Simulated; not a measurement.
# Pt3Sb3Mn3, PBE: a self-consistent calculation at fixed positions

Program: an electronic-structure code (development build), plane waves with its own PAW datasets. The cell is a slab in vacuum. It was generated, and needn't be a real material.

## Input

Lengths are in Å, energies in eV and positions fractional. Keys for the starting density, mixing and convergence are left out.

```yaml
crystal:
  lattice:
    - [4.317551, 0.0, 0.0]
    - [2.134213, -3.791839, 0.0]
    - [0.0, 0.0, 19.506631]
  atoms:
    - { symbol: Pt, position: [0.592919, 0.525868, 0.146782] }
    - { symbol: Pt, position: [0.928566, 0.867469, 0.346591] }
    - { symbol: Pt, position: [0.223527, 0.18654, 0.520022] }
    - { symbol: Sb, position: [0.211828, 0.172644, 0.100725] }
    - { symbol: Sb, position: [0.579618, 0.502692, 0.291595] }
    - { symbol: Sb, position: [0.85825, 0.884088, 0.474077] }
    - { symbol: Mn, position: [0.507174, 0.489758, 0.017761] }
    - { symbol: Mn, position: [0.898177, 0.832383, 0.203735] }
    - { symbol: Mn, position: [0.205806, 0.169292, 0.388587] }
kpoints:
  mp_grid: { grid: [5, 5, 1], shift: [0.0, 0.0, 0.0] }
magnetization:
  spin_polarized: false
scf:
  occupations: { method: fermi_dirac }
  lower_state_search: "off"
hamiltonian:
  pseudopotentials: { kind: paw }
  xc: pbe
basis:
  ecutwfc: 420
```

## Result

- Free energy: -68711.4568 eV per cell, -7634.6063 eV per atom (its zero depends on the PAW datasets)
- Energy extrapolated to zero smearing: -68711.0046 eV per cell
- Valence electrons: 144
- k-points at the start of the run: 13
- Spin: not polarised

Electrons near each atom are the smooth valence density's integral over a sphere (radii in Å: Pt 1.40, Sb 1.40, Mn 1.40). The spheres may overlap, only waves up to 11 Å⁻¹ are summed, and the values aren't ionic charges.

| Atom | Electrons |
|---|---|
| Pt 1 | 17.17 |
| Pt 2 | 17.27 |
| Pt 3 | 16.96 |
| Sb 4 | 13.17 |
| Sb 5 | 13.13 |
| Sb 6 | 13.25 |
| Mn 7 | 13.99 |
| Mn 8 | 14.20 |
| Mn 9 | 14.50 |

Long-wave Fourier components of the smooth valence density, as its integral over the cell times exp(-iG·r), in electrons:

| h k l | d, Å | Re | Im |
|---|---|---|---|
| 0 0 1 | 19.507 | -15.9 | -77.3 |
| 0 0 2 | 9.753 | 15.8 | -3.59 |
| 0 0 3 | 6.502 | -11.5 | -20.8 |
| 0 0 4 | 4.877 | -0.48 | -8.55 |
| 0 0 5 | 3.901 | -8.68 | 20.0 |
| 0 1 0 | 3.792 | 3.10 | -3.16 |
| 1 0 0 | 3.763 | 3.88 | -0.80 |
| 1 1 0 | 3.742 | 4.89 | -1.41 |
| 0 1 1 | 3.722 | -22.8 | 4.93 |
| 0 1 -1 | 3.722 | -42.5 | 1.60 |
| 1 0 1 | 3.694 | -16.9 | 3.27 |
| 1 0 -1 | 3.694 | -39.6 | 11.5 |
| 1 1 1 | 3.675 | 25.9 | -20.3 |
| 1 1 -1 | 3.675 | 21.0 | 0.52 |

This state isn't known to be the ground state.
